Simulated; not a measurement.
# Ba2Rh4Cl2Sb2, a composed functional: a self-consistent calculation at fixed positions

Program: an electronic-structure code (development build), plane waves with its own PAW datasets. The cell is a known structure type with other elements put in, at an estimated volume. It was generated, and needn't be a real material.

## Input

Lengths are in Å, energies in eV and positions fractional. Keys for the starting density, mixing and convergence are left out.

```yaml
crystal:
  lattice:
    - [6.041582, 0.0, 0.0]
    - [3.020791, -6.607109, 0.0]
    - [0.0, 0.0, -5.695552]
  atoms:
    - { symbol: Ba, position: [0.8711, 0.2578, 0.75] }
    - { symbol: Ba, position: [0.1289, 0.7422, 0.25] }
    - { symbol: Rh, position: [0.2839, 0.0, 0.0] }
    - { symbol: Rh, position: [0.7161, 0.0, 0.5] }
    - { symbol: Rh, position: [0.7161, 0.0, 0.0] }
    - { symbol: Rh, position: [0.2839, 0.0, 0.5] }
    - { symbol: Cl, position: [0.2468, 0.5064, 0.75] }
    - { symbol: Cl, position: [0.7532, 0.4936, 0.25] }
    - { symbol: Sb, position: [0.5694, 0.8612, 0.75] }
    - { symbol: Sb, position: [0.4306, 0.1388, 0.25] }
kpoints:
  mp_grid: { grid: [2, 2, 2], shift: [0, 0, 0] }
magnetization:
  spin_polarized: false
scf:
  occupations: { method: methfessel_paxton, width: 0.0103 }
hamiltonian:
  pseudopotentials: { kind: paw }
  xc:
    exchange: hjs_pbesol
    correlation: pbesol
    exx: { coeff: 0.329, omega: 0.249 }
basis:
  ecutwfc: 420
```

## Result

The hybrid ran on the mesh above. Its free energy and density were then corrected to a 4×3×3 mesh, by adding the change that a PBEsol run showed between the two meshes.

- Free energy: -52271.1867 eV per cell, -5227.1187 eV per atom (its zero depends on the PAW datasets)
- Valence electrons: 132
- k-points at the start of the run: 6
- Spin: not polarised

Electrons near each atom are the smooth valence density's integral over a sphere (radii in Å: Ba 1.40, Rh 1.40, Cl 1.28, Sb 1.40). The spheres may overlap, only waves up to 11 Å⁻¹ are summed, and the values aren't ionic charges.

| Atom | Electrons |
|---|---|
| Ba 1 | 7.50 |
| Ba 2 | 7.50 |
| Rh 3 | 17.26 |
| Rh 4 | 17.26 |
| Rh 5 | 17.26 |
| Rh 6 | 17.26 |
| Cl 7 | 6.20 |
| Cl 8 | 6.20 |
| Sb 9 | 14.86 |
| Sb 10 | 14.86 |

Long-wave Fourier components of the smooth valence density, as its integral over the cell times exp(-iG·r), in electrons:

| h k l | d, Å | Re | Im |
|---|---|---|---|
| 0 1 0 | 6.607 | 65.5 | 0.00 |
| 1 0 0 | 5.495 | -25.3 | 0.00 |
| 1 1 0 | 5.495 | -25.3 | 0.00 |
| 0 1 1 | 4.314 | -6.28 | 0.00 |
| 0 1 -1 | 4.314 | 6.28 | 0.00 |
| 1 0 1 | 3.954 | -6.67 | 0.00 |
| 1 0 -1 | 3.954 | 6.67 | 0.00 |
| 1 1 1 | 3.954 | 6.67 | 0.00 |
| 1 1 -1 | 3.954 | -6.67 | 0.00 |
| 1 2 0 | 3.559 | -23.1 | 0.00 |
| 1 -1 0 | 3.559 | -23.1 | 0.00 |
| 0 2 0 | 3.304 | 43.3 | 0.00 |
| 2 1 0 | 3.021 | -7.84 | 0.00 |
| 1 2 1 | 3.018 | 28.8 | 0.00 |

This state isn't known to be the ground state.
